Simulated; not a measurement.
# In3Rh3Dy3, PBEsol: a self-consistent calculation at fixed positions

Program: an electronic-structure code (development build), plane waves with its own PAW datasets. The cell is strained, with displaced atoms. It was generated, and needn't be a real material.

## Input

Lengths are in Å, energies in eV and positions fractional. Keys for the starting density, mixing and convergence are left out.

```yaml
crystal:
  lattice:
    - [7.434268, 0.001823, -0.051564]
    - [-3.715556, 6.278029, -0.058139]
    - [-0.02679, -0.050345, 3.943722]
  atoms:
    - { symbol: In, position: [0.27029, 0.035052, 0.060948] }
    - { symbol: In, position: [0.733222, 0.720534, 0.053033] }
    - { symbol: In, position: [0.991508, 0.230409, 0.972666] }
    - { symbol: Rh, position: [0.981015, 0.978862, 0.438647] }
    - { symbol: Rh, position: [0.339856, 0.674184, 0.992957] }
    - { symbol: Rh, position: [0.685012, 0.350095, 0.983374] }
    - { symbol: Dy, position: [0.589444, 0.982126, 0.500656] }
    - { symbol: Dy, position: [0.406211, 0.404528, 0.439977] }
    - { symbol: Dy, position: [0.020251, 0.571931, 0.502744] }
kpoints:
  mp_grid: { grid: [3, 3, 5], shift: [0.5, 0.0, 0.0] }
magnetization:
  spin_polarized: false
scf:
  occupations: { method: fermi_dirac, width: 0.0262 }
  lower_state_search: "off"
hamiltonian:
  pseudopotentials: { kind: paw }
  xc: pbesol
basis:
  ecutwfc: 420
```

## Result

- Free energy: -67074.4874 eV per cell, -7452.7208 eV per atom (its zero depends on the PAW datasets)
- Energy extrapolated to zero smearing: -67074.3125 eV per cell
- Valence electrons: 150
- k-points at the start of the run: 23
- Spin: not polarised

Electrons near each atom are the smooth valence density's integral over a sphere (radii in Å: In 1.40, Rh 1.40, Dy 1.40). The spheres may overlap, only waves up to 11 Å⁻¹ are summed, and the values aren't ionic charges.

| Atom | Electrons |
|---|---|
| In 1 | 11.71 |
| In 2 | 11.87 |
| In 3 | 11.71 |
| Rh 4 | 16.54 |
| Rh 5 | 16.32 |
| Rh 6 | 16.32 |
| Dy 7 | 18.00 |
| Dy 8 | 18.05 |
| Dy 9 | 17.98 |

Long-wave Fourier components of the smooth valence density, as its integral over the cell times exp(-iG·r), in electrons:

| h k l | d, Å | Re | Im |
|---|---|---|---|
| 1 0 0 | 6.397 | -2.55 | 0.93 |
| 1 -1 0 | 6.396 | 0.00 | 4.16 |
| 0 1 0 | 6.277 | -3.47 | 0.38 |
| 0 0 1 | 3.942 | -3.47 | -13.1 |
| 2 -1 0 | 3.717 | 6.79 | -6.95 |
| 1 1 0 | 3.647 | 6.93 | 7.18 |
| 1 -2 0 | 3.646 | 17.1 | 13.3 |
| 1 0 -1 | 3.395 | -3.43 | 0.33 |
| 0 1 -1 | 3.379 | -8.43 | 0.87 |
| 1 -1 1 | 3.358 | -6.95 | -17.5 |
| 1 -1 -1 | 3.354 | 1.46 | 9.59 |
| 1 0 1 | 3.319 | -10.1 | 2.88 |
| 0 1 1 | 3.300 | -5.18 | -6.52 |
| 2 0 0 | 3.199 | 14.5 | 2.83 |

This state isn't known to be the ground state.
